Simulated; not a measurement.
# Cu4Li8O8, PBE +U: a self-consistent calculation at fixed positions

Program: an electronic-structure code (development build), plane waves with its own PAW datasets. The cell is a known structure type with other elements put in, at an estimated volume. It was generated, and needn't be a real material.

## Input

Lengths are in Å, energies in eV and positions fractional. Keys for the starting density, mixing and convergence are left out.

```yaml
crystal:
  lattice:
    - [3.85606288, -4.62180552, 0.0]
    - [1.28535429, 4.62180552, 0.0]
    - [0.0, 0.0, -7.54803776]
  atoms:
    - { symbol: Cu, position: [0.43905, 0.68285, 0.0] }
    - { symbol: Cu, position: [0.93905, 0.18285, 0.0] }
    - { symbol: Cu, position: [0.06095, 0.81715, 0.5] }
    - { symbol: Cu, position: [0.56095, 0.31715, 0.5] }
    - { symbol: Li, position: [0.3028, 0.0916, 0.1526] }
    - { symbol: Li, position: [0.8028, 0.5916, 0.1526] }
    - { symbol: Li, position: [0.1972, 0.4084, 0.6526] }
    - { symbol: Li, position: [0.6972, 0.9084, 0.6526] }
    - { symbol: Li, position: [0.42605, 0.72185, 0.3306] }
    - { symbol: Li, position: [0.92605, 0.22185, 0.3306] }
    - { symbol: Li, position: [0.07395, 0.77815, 0.8306] }
    - { symbol: Li, position: [0.57395, 0.27815, 0.8306] }
    - { symbol: O, position: [0.26005, 0.21985, 0.4099] }
    - { symbol: O, position: [0.76005, 0.71985, 0.4099] }
    - { symbol: O, position: [0.23995, 0.28015, 0.9099] }
    - { symbol: O, position: [0.73995, 0.78015, 0.9099] }
    - { symbol: O, position: [0.36025, 0.91925, 0.5922] }
    - { symbol: O, position: [0.86025, 0.41925, 0.5922] }
    - { symbol: O, position: [0.13975, 0.58075, 0.0922] }
    - { symbol: O, position: [0.63975, 0.08075, 0.0922] }
kpoints:
  mp_grid: { grid: [4, 5, 3], shift: [0.0, 0.5, 0.0] }
magnetization:
  spin_polarized: true
scf:
  occupations: { method: gaussian, width: 0.0632 }
hamiltonian:
  pseudopotentials: { kind: paw }
  xc: pbe
  hubbard:
    projectors: all-electron-ortho-atomic
    sites:
      - { species: Cu, l: d, u_eff: 4.22 }
      - { species: O, l: p, u_eff: 6.03 }
basis:
  ecutwfc: 420
```

## Result

- Free energy: -32658.7538 eV per cell, -1632.9377 eV per atom (its zero depends on the PAW datasets)
- Energy extrapolated to zero smearing: -32658.7538 eV per cell
- Valence electrons: 148
- k-points at the start of the run: 22
- Spin: collinear
- Total spin moment of the cell: about 4.0 μB

Electrons near each atom are the smooth valence density's integral over a sphere (radii in Å: Cu 1.40, Li 1.40, O 0.95). The spheres may overlap, only waves up to 11 Å⁻¹ are summed, and the values aren't ionic charges. The spin moments are the program's own, from other spheres that don't overlap.

| Atom | Electrons | Spin moment, μB |
|---|---|---|
| Cu 1 | 21.32 | 0.66 |
| Cu 2 | 21.32 | 0.66 |
| Cu 3 | 21.32 | 0.66 |
| Cu 4 | 21.32 | 0.66 |
| Li 5 | 3.10 | 0.00 |
| Li 6 | 3.10 | 0.00 |
| Li 7 | 3.10 | 0.00 |
| Li 8 | 3.10 | 0.00 |
| Li 9 | 3.00 | 0.00 |
| Li 10 | 3.00 | 0.00 |
| Li 11 | 3.00 | 0.00 |
| Li 12 | 3.00 | 0.00 |
| O 13 | 5.95 | 0.15 |
| O 14 | 5.95 | 0.15 |
| O 15 | 5.95 | 0.15 |
| O 16 | 5.95 | 0.15 |
| O 17 | 5.96 | 0.14 |
| O 18 | 5.96 | 0.14 |
| O 19 | 5.96 | 0.14 |
| O 20 | 5.96 | 0.14 |

Long-wave Fourier components of the smooth valence density, as its integral over the cell times exp(-iG·r), in electrons:

| h k l | d, Å | Re | Im |
|---|---|---|---|
| 1 -1 0 | 4.622 | 3.04 | 0.00 |
| 1 -1 1 | 3.942 | 1.78 | 65.6 |
| 1 -1 -1 | 3.942 | -1.78 | 65.6 |
| 0 0 2 | 3.774 | 72.7 | -0.98 |
| 1 -1 2 | 2.923 | 3.40 | 28.3 |
| 1 -1 -2 | 2.923 | 3.40 | -28.3 |
| 2 0 0 | 2.477 | 17.7 | 0.00 |
| 1 1 0 | 2.477 | 17.8 | 0.00 |
| 2 0 1 | 2.353 | 0.71 | 21.1 |
| 2 0 -1 | 2.353 | -0.71 | 21.1 |
| 1 1 1 | 2.353 | -0.71 | -21.1 |
| 1 1 -1 | 2.353 | 0.71 | -21.1 |
| 2 -2 0 | 2.311 | -37.4 | 0.00 |
| 1 -1 3 | 2.210 | -0.42 | 59.1 |

This state isn't known to be the ground state.
